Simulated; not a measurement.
# I3Tb3Ga9, PBE: a self-consistent calculation at fixed positions

Program: an electronic-structure code (development build), plane waves with its own PAW datasets. The cell is a known structure type with other elements put in, at an estimated volume. It was generated, and needn't be a real material.

## Input

Lengths are in Å, energies in eV and positions fractional. Keys for the starting density, mixing and convergence are left out.

```yaml
crystal:
  lattice:
    - [7.114513, 0.0, 0.0]
    - [0.0, 7.114513, 0.0]
    - [0.0, 0.0, 7.114513]
  atoms:
    - { symbol: I, position: [0.0, 0.5, 0.5] }
    - { symbol: I, position: [0.5, 0.0, 0.5] }
    - { symbol: I, position: [0.5, 0.5, 0.0] }
    - { symbol: Tb, position: [0.5, 0.0, 0.0] }
    - { symbol: Tb, position: [0.0, 0.5, 0.0] }
    - { symbol: Tb, position: [0.0, 0.0, 0.5] }
    - { symbol: Ga, position: [0.0, 0.0, 0.0] }
    - { symbol: Ga, position: [0.29015, 0.29015, 0.29015] }
    - { symbol: Ga, position: [0.70985, 0.29015, 0.29015] }
    - { symbol: Ga, position: [0.70985, 0.70985, 0.29015] }
    - { symbol: Ga, position: [0.29015, 0.70985, 0.29015] }
    - { symbol: Ga, position: [0.29015, 0.70985, 0.70985] }
    - { symbol: Ga, position: [0.70985, 0.70985, 0.70985] }
    - { symbol: Ga, position: [0.70985, 0.29015, 0.70985] }
    - { symbol: Ga, position: [0.29015, 0.29015, 0.70985] }
kpoints:
  mp_grid: { grid: [3, 3, 3], shift: [0.5, 0.5, 0.5] }
magnetization:
  spin_polarized: false
scf:
  occupations: { method: fermi_dirac }
  lower_state_search: "off"
hamiltonian:
  pseudopotentials: { kind: paw }
  xc: pbe
basis:
  ecutwfc: 420
```

## Result

- Free energy: -86400.8504 eV per cell, -5760.0567 eV per atom (its zero depends on the PAW datasets)
- Energy extrapolated to zero smearing: -86399.5547 eV per cell
- Valence electrons: 225
- k-points at the start of the run: 4
- Spin: not polarised

Electrons near each atom are the smooth valence density's integral over a sphere (radii in Å: I 1.40, Tb 1.40, Ga 1.40). The spheres may overlap, only waves up to 11 Å⁻¹ are summed, and the values aren't ionic charges.

| Atom | Electrons |
|---|---|
| I 1 | 15.14 |
| I 2 | 15.14 |
| I 3 | 15.14 |
| Tb 4 | 16.78 |
| Tb 5 | 16.78 |
| Tb 6 | 16.78 |
| Ga 7 | 11.60 |
| Ga 8 | 11.93 |
| Ga 9 | 11.93 |
| Ga 10 | 11.93 |
| Ga 11 | 11.93 |
| Ga 12 | 11.93 |
| Ga 13 | 11.93 |
| Ga 14 | 11.93 |
| Ga 15 | 11.93 |

Long-wave Fourier components of the smooth valence density, as its integral over the cell times exp(-iG·r), in electrons:

| h k l | d, Å | Re | Im |
|---|---|---|---|
| 0 0 1 | 7.114 | -10.2 | 0.00 |
| 0 1 0 | 7.114 | -10.2 | 0.00 |
| 1 0 0 | 7.114 | -10.2 | 0.00 |
| 0 1 1 | 5.031 | -12.3 | 0.00 |
| 0 1 -1 | 5.031 | -12.3 | 0.00 |
| 1 0 1 | 5.031 | -12.3 | 0.00 |
| 1 0 -1 | 5.031 | -12.3 | 0.00 |
| 1 1 0 | 5.031 | -12.3 | 0.00 |
| 1 -1 0 | 5.031 | -12.3 | 0.00 |
| 1 1 1 | 4.108 | 4.26 | 0.00 |
| 1 1 -1 | 4.108 | 4.26 | 0.00 |
| 1 -1 1 | 4.108 | 4.26 | 0.00 |
| 1 -1 -1 | 4.108 | 4.26 | 0.00 |
| 0 0 2 | 3.557 | 14.1 | 0.00 |

This state isn't known to be the ground state.
